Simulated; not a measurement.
# La2Ge4B2Li, r2SCAN: a self-consistent calculation at fixed positions

Program: an electronic-structure code (development build), plane waves with its own PAW datasets. The cell is a known structure type with other elements put in, at an estimated volume, with no exact symmetry. It was generated, and needn't be a real material.

## Input

Lengths are in Å, energies in eV and positions fractional. Keys for the starting density, mixing and convergence are left out.

```yaml
crystal:
  lattice:
    - [4.19769087, 0.00187989, -0.0345307]
    - [2.09406987, -10.65853342, -0.04810149]
    - [0.03639845, -0.01279417, -4.28263273]
  atoms:
    - { symbol: La, position: [0.168695, 0.66589, 0.00292] }
    - { symbol: La, position: [0.852845, 0.333026, 0.008404] }
    - { symbol: Ge, position: [0.045198, 0.900968, 0.459701] }
    - { symbol: Ge, position: [0.942978, 0.108518, 0.509605] }
    - { symbol: Ge, position: [0.419024, 0.114216, 0.988414] }
    - { symbol: Ge, position: [0.607723, 0.898109, 0.990685] }
    - { symbol: B, position: [0.265523, 0.424774, 0.516153] }
    - { symbol: B, position: [0.711721, 0.580873, 0.534354] }
    - { symbol: Li, position: [0.999867, 0.000277, 0.998664] }
kpoints:
  mp_grid: { grid: [5, 2, 4], shift: [0.5, 0.5, 0.5] }
magnetization:
  spin_polarized: false
scf:
  occupations: { method: cold, width: 0.0235 }
  lower_state_search: "off"
hamiltonian:
  pseudopotentials: { kind: paw }
  xc: r2scan
basis:
  ecutwfc: 500
```

## Result

- Free energy: -30256.0242 eV per cell, -3361.7805 eV per atom (its zero depends on the PAW datasets)
- Energy extrapolated to zero smearing: -30256.0237 eV per cell
- Valence electrons: 87
- k-points at the start of the run: 20
- Spin: not polarised

Electrons near each atom are the smooth valence density's integral over a sphere (radii in Å: La 1.40, Ge 1.40, B 1.15, Li 1.40). The spheres may overlap, only waves up to 11 Å⁻¹ are summed, and the values aren't ionic charges.

| Atom | Electrons |
|---|---|
| La 1 | 8.10 |
| La 2 | 8.12 |
| Ge 3 | 13.13 |
| Ge 4 | 13.10 |
| Ge 5 | 13.04 |
| Ge 6 | 13.06 |
| B 7 | 2.15 |
| B 8 | 2.15 |
| Li 9 | 3.95 |

Long-wave Fourier components of the smooth valence density, as its integral over the cell times exp(-iG·r), in electrons:

| h k l | d, Å | Re | Im |
|---|---|---|---|
| 0 1 0 | 10.659 | 30.3 | -1.41 |
| 0 2 0 | 5.330 | 9.03 | -0.93 |
| 0 0 1 | 4.282 | 11.3 | -0.45 |
| 1 0 0 | 4.119 | 11.0 | 1.86 |
| 1 1 0 | 4.117 | 5.49 | 2.46 |
| 0 1 1 | 3.982 | 1.47 | -0.96 |
| 0 1 -1 | 3.965 | -2.29 | 0.92 |
| 1 -1 0 | 3.615 | -0.36 | 2.06 |
| 1 2 0 | 3.612 | -8.98 | 2.93 |
| 0 3 0 | 3.553 | -5.56 | 1.96 |
| 0 2 1 | 3.348 | -1.77 | 0.31 |
| 0 2 -1 | 3.329 | -8.73 | 0.25 |
| 1 1 1 | 2.994 | -30.0 | -1.11 |
| 1 -2 0 | 2.993 | 9.15 | -0.67 |

This state isn't known to be the ground state.
